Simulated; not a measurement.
# P2K4Be, PBE: a self-consistent calculation at fixed positions

Program: an electronic-structure code (development build), plane waves with its own PAW datasets. The cell is strained, with displaced atoms. It was generated, and needn't be a real material.

## Input

Lengths are in Å, energies in eV and positions fractional. Keys for the starting density, mixing and convergence are left out.

```yaml
crystal:
  lattice:
    - [5.508466, 0.023187, -0.032821]
    - [-2.734153, 4.706751, -0.200848]
    - [-0.062591, -3.521652, 8.125613]
  atoms:
    - { symbol: P, position: [0.089837, 0.143307, 0.236736] }
    - { symbol: P, position: [0.921631, 0.836317, 0.769197] }
    - { symbol: K, position: [0.383342, 0.741735, 0.130091] }
    - { symbol: K, position: [0.645164, 0.274348, 0.886061] }
    - { symbol: K, position: [0.221768, 0.401588, 0.615162] }
    - { symbol: K, position: [0.789566, 0.581684, 0.374903] }
    - { symbol: Be, position: [0.0026, 0.02484, 0.008922] }
kpoints:
  mp_grid: { grid: [4, 4, 3], shift: [0.5, 0.0, 0.0] }
magnetization:
  spin_polarized: false
scf:
  occupations: { method: fermi_dirac }
  lower_state_search: "off"
hamiltonian:
  pseudopotentials: { kind: paw }
  xc: pbe
basis:
  ecutwfc: 420
```

## Result

- Free energy: -7757.5809 eV per cell, -1108.2258 eV per atom (its zero depends on the PAW datasets)
- Energy extrapolated to zero smearing: -7757.5808 eV per cell
- Valence electrons: 48
- k-points at the start of the run: 24
- Spin: not polarised

Electrons near each atom are the smooth valence density's integral over a sphere (radii in Å: P 1.39, K 1.40, Be 1.31). The spheres may overlap, only waves up to 11 Å⁻¹ are summed, and the values aren't ionic charges.

| Atom | Electrons |
|---|---|
| P 1 | 4.61 |
| P 2 | 4.53 |
| K 3 | 7.86 |
| K 4 | 7.86 |
| K 5 | 7.86 |
| K 6 | 7.86 |
| Be 7 | 2.54 |

Long-wave Fourier components of the smooth valence density, as its integral over the cell times exp(-iG·r), in electrons:

| h k l | d, Å | Re | Im |
|---|---|---|---|
| 0 0 1 | 7.955 | 2.50 | -1.03 |
| 0 1 -1 | 4.698 | 0.61 | 0.48 |
| 1 0 0 | 4.626 | 1.17 | 0.47 |
| 1 -1 0 | 4.614 | 3.46 | -0.52 |
| 1 0 -1 | 4.518 | -5.40 | 0.71 |
| 1 -1 1 | 4.460 | -6.54 | 0.26 |
| 0 1 0 | 4.243 | -7.40 | -0.44 |
| 0 0 2 | 3.977 | -3.91 | 0.12 |
| 0 1 -2 | 3.872 | -7.66 | -0.91 |
| 1 -1 -1 | 3.645 | -8.07 | -0.40 |
| 1 0 1 | 3.626 | -6.92 | 1.65 |
| 1 0 -2 | 3.474 | 16.4 | -0.92 |
| 1 -1 2 | 3.426 | 15.9 | -0.93 |
| 0 1 1 | 3.204 | 14.6 | -0.05 |

This state isn't known to be the ground state.
